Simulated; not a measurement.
# K2Zn2As2, r2SCAN with spin-orbit coupling: a self-consistent calculation at fixed positions

Program: an electronic-structure code (development build), plane waves with its own PAW datasets. The cell is strained, with displaced atoms. It was generated, and needn't be a real material.

## Input

Lengths are in Å, energies in eV and positions fractional. Keys for the starting density, mixing and convergence are left out.

```yaml
crystal:
  lattice:
    - [4.308109, 0.03486, -0.052554]
    - [-2.123865, 3.751204, -0.003666]
    - [-0.127148, -0.08365, 10.312115]
  atoms:
    - { symbol: K, position: [0.071036, 0.979395, 0.988381] }
    - { symbol: K, position: [0.974379, 0.983207, 0.502518] }
    - { symbol: Zn, position: [0.309004, 0.658378, 0.744632] }
    - { symbol: Zn, position: [0.712195, 0.315041, 0.264594] }
    - { symbol: As, position: [0.307808, 0.62613, 0.244294] }
    - { symbol: As, position: [0.685893, 0.338875, 0.742562] }
kpoints:
  mp_grid: { grid: [5, 5, 2], shift: [0.5, 0.5, 0.5] }
magnetization:
  noncollinear: true
  spin_orbit: true
scf:
  occupations: { method: fermi_dirac, width: 0.0218 }
hamiltonian:
  pseudopotentials: { kind: paw_fr }
  xc: r2scan
basis:
  ecutwfc: 500
```

## Result

- Free energy: -19457.1207 eV per cell, -3242.8535 eV per atom (its zero depends on the PAW datasets)
- Energy extrapolated to zero smearing: -19457.1207 eV per cell
- Valence electrons: 72
- k-points at the start of the run: 25
- Spin: spinor wavefunctions, with every site's spin moment under 0.01 μB

Electrons near each atom are the smooth valence density's integral over a sphere (radii in Å: K 1.40, Zn 1.40, As 1.40). The spheres may overlap, only waves up to 11 Å⁻¹ are summed, and the values aren't ionic charges.

| Atom | Electrons |
|---|---|
| K 1 | 7.84 |
| K 2 | 7.84 |
| Zn 3 | 11.26 |
| Zn 4 | 11.28 |
| As 5 | 14.13 |
| As 6 | 14.14 |

Long-wave Fourier components of the smooth valence density, as the integral over the cell of the density times exp(-iG·r), in electrons:

| h k l | d, Å | Re | Im |
|---|---|---|---|
| 0 0 1 | 10.309 | -1.63 | 0.75 |
| 0 0 2 | 5.154 | -32.6 | -0.14 |
| 0 1 0 | 3.768 | -11.2 | -0.92 |
| 1 0 0 | 3.765 | -2.89 | -1.43 |
| 1 -1 0 | 3.714 | -13.3 | 0.05 |
| 1 0 -1 | 3.570 | 3.23 | -3.70 |
| 0 1 -1 | 3.557 | -0.97 | 0.29 |
| 0 1 1 | 3.521 | 1.86 | 2.45 |
| 1 -1 -1 | 3.509 | -6.61 | -3.00 |
| 1 0 1 | 3.504 | -3.39 | -5.87 |
| 1 -1 1 | 3.479 | 6.66 | -1.76 |
| 0 0 3 | 3.436 | 3.59 | 1.23 |
| 1 0 -2 | 3.083 | 24.0 | -2.43 |
| 0 1 -2 | 3.065 | 29.1 | 1.83 |

This state isn't known to be the ground state.
